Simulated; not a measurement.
# FeBa11O12, PBE +U: a self-consistent calculation at fixed positions

Program: an electronic-structure code (development build), plane waves with its own PAW datasets. The cell is a crystal's, with a point defect. It was generated, and needn't be a real material.

## Input

Lengths are in Å, energies in eV and positions fractional. Keys for the starting density, mixing and convergence are left out.

```yaml
crystal:
  lattice:
    - [0.0, 5.61026095, 5.61026095]
    - [5.61026095, 0.0, 5.61026095]
    - [8.41539142, 8.41539142, 0.0]
  atoms:
    - { symbol: Fe, position: [0.0, 0.0, 0.0], spin: 4.0 }
    - { symbol: Ba, position: [0.0, 0.0, 0.333333333] }
    - { symbol: Ba, position: [0.0, 0.0, 0.666666667] }
    - { symbol: Ba, position: [0.0, 0.5, 0.0] }
    - { symbol: Ba, position: [0.0, 0.5, 0.333333333] }
    - { symbol: Ba, position: [0.0, 0.5, 0.666666667] }
    - { symbol: Ba, position: [0.5, 0.0, 0.0] }
    - { symbol: Ba, position: [0.5, 0.0, 0.333333333] }
    - { symbol: Ba, position: [0.5, 0.0, 0.666666667] }
    - { symbol: Ba, position: [0.5, 0.5, 0.0] }
    - { symbol: Ba, position: [0.5, 0.5, 0.333333333] }
    - { symbol: Ba, position: [0.5, 0.5, 0.666666667] }
    - { symbol: O, position: [0.25, 0.25, 0.166666667] }
    - { symbol: O, position: [0.25, 0.25, 0.5] }
    - { symbol: O, position: [0.259338135, 0.259338135, 0.82710791] }
    - { symbol: O, position: [0.259338135, 0.740661865, 0.17289209] }
    - { symbol: O, position: [0.25, 0.75, 0.5] }
    - { symbol: O, position: [0.259338135, 0.740661865, 0.82710791] }
    - { symbol: O, position: [0.740661865, 0.259338135, 0.17289209] }
    - { symbol: O, position: [0.75, 0.25, 0.5] }
    - { symbol: O, position: [0.740661865, 0.259338135, 0.82710791] }
    - { symbol: O, position: [0.740661865, 0.740661865, 0.17289209] }
    - { symbol: O, position: [0.75, 0.75, 0.5] }
    - { symbol: O, position: [0.75, 0.75, 0.833333333] }
kpoints:
  mp_grid: { grid: [3, 3, 2], shift: [0.0, 0.0, 0.5] }
magnetization:
  spin_polarized: true
scf:
  occupations: { method: gaussian, width: 0.0162 }
hamiltonian:
  pseudopotentials: { kind: paw }
  xc: pbe
  hubbard:
    projectors: all-electron-ortho-atomic
    sites: [{ species: Fe, l: d, u_eff: 4.42 }]
basis:
  ecutwfc: 420
total_charge: 2
```

## Result

- Free energy: -76772.9846 eV per cell, -3198.8744 eV per atom (its zero depends on the PAW datasets)
- Energy extrapolated to zero smearing: -76772.9823 eV per cell
- Valence electrons: 196
- k-points at the start of the run: 6
- Spin: collinear
- Total spin moment of the cell: about 6.0 μB

Electrons near each atom are the smooth valence density's integral over a sphere (radii in Å: Fe 1.40, Ba 1.40, O 0.95). The spheres may overlap, only waves up to 11 Å⁻¹ are summed, and the values aren't ionic charges. The spin moments are the program's own, from other spheres that don't overlap.

| Atom | Electrons | Spin moment, μB |
|---|---|---|
| Fe 1 | 14.37 | 3.83 |
| Ba 2 | 7.36 | 0.01 |
| Ba 3 | 7.36 | 0.01 |
| Ba 4 | 7.36 | 0.01 |
| Ba 5 | 7.36 | 0.01 |
| Ba 6 | 7.36 | 0.01 |
| Ba 7 | 7.36 | 0.01 |
| Ba 8 | 7.36 | 0.01 |
| Ba 9 | 7.36 | 0.01 |
| Ba 10 | 7.35 | 0.01 |
| Ba 11 | 7.39 | 0.01 |
| Ba 12 | 7.39 | 0.01 |
| O 13 | 5.52 | 0.21 |
| O 14 | 5.52 | 0.19 |
| O 15 | 5.49 | 0.11 |
| O 16 | 5.49 | 0.14 |
| O 17 | 5.52 | 0.18 |
| O 18 | 5.49 | 0.14 |
| O 19 | 5.49 | 0.14 |
| O 20 | 5.52 | 0.18 |
| O 21 | 5.49 | 0.14 |
| O 22 | 5.49 | 0.11 |
| O 23 | 5.52 | 0.19 |
| O 24 | 5.52 | 0.21 |

Eigenvalues of the Hubbard occupation matrices (spin up; spin down):

- Fe 1 3d: 1.00 1.00 1.00 1.00 1.00; 0.01 0.01 0.04 0.10 0.99

Long-wave Fourier components of the smooth valence density, as its integral over the cell times exp(-iG·r), in electrons:

| h k l | d, Å | Re | Im |
|---|---|---|---|
| 0 0 1 | 9.717 | 5.20 | 0.00 |
| 1 1 1 | 6.871 | 5.18 | 0.00 |
| 0 1 0 | 6.478 | 4.77 | 0.00 |
| 1 0 0 | 6.478 | 4.77 | 0.00 |
| 0 1 1 | 6.478 | 6.10 | 0.00 |
| 1 0 1 | 6.478 | 6.10 | 0.00 |
| 1 1 0 | 5.610 | 7.14 | 0.00 |
| 1 1 2 | 5.610 | 5.10 | 0.00 |
| 0 0 2 | 4.859 | 5.03 | 0.00 |
| 0 1 -1 | 4.714 | 6.17 | 0.00 |
| 1 0 -1 | 4.714 | 6.17 | 0.00 |
| 0 1 2 | 4.714 | 7.85 | 0.00 |
| 1 0 2 | 4.714 | 7.85 | 0.00 |
| 1 -1 0 | 3.967 | 7.63 | 0.00 |

A later search on this cell and these settings reached a state 1.1 meV per atom lower, so the state above isn't the ground state.
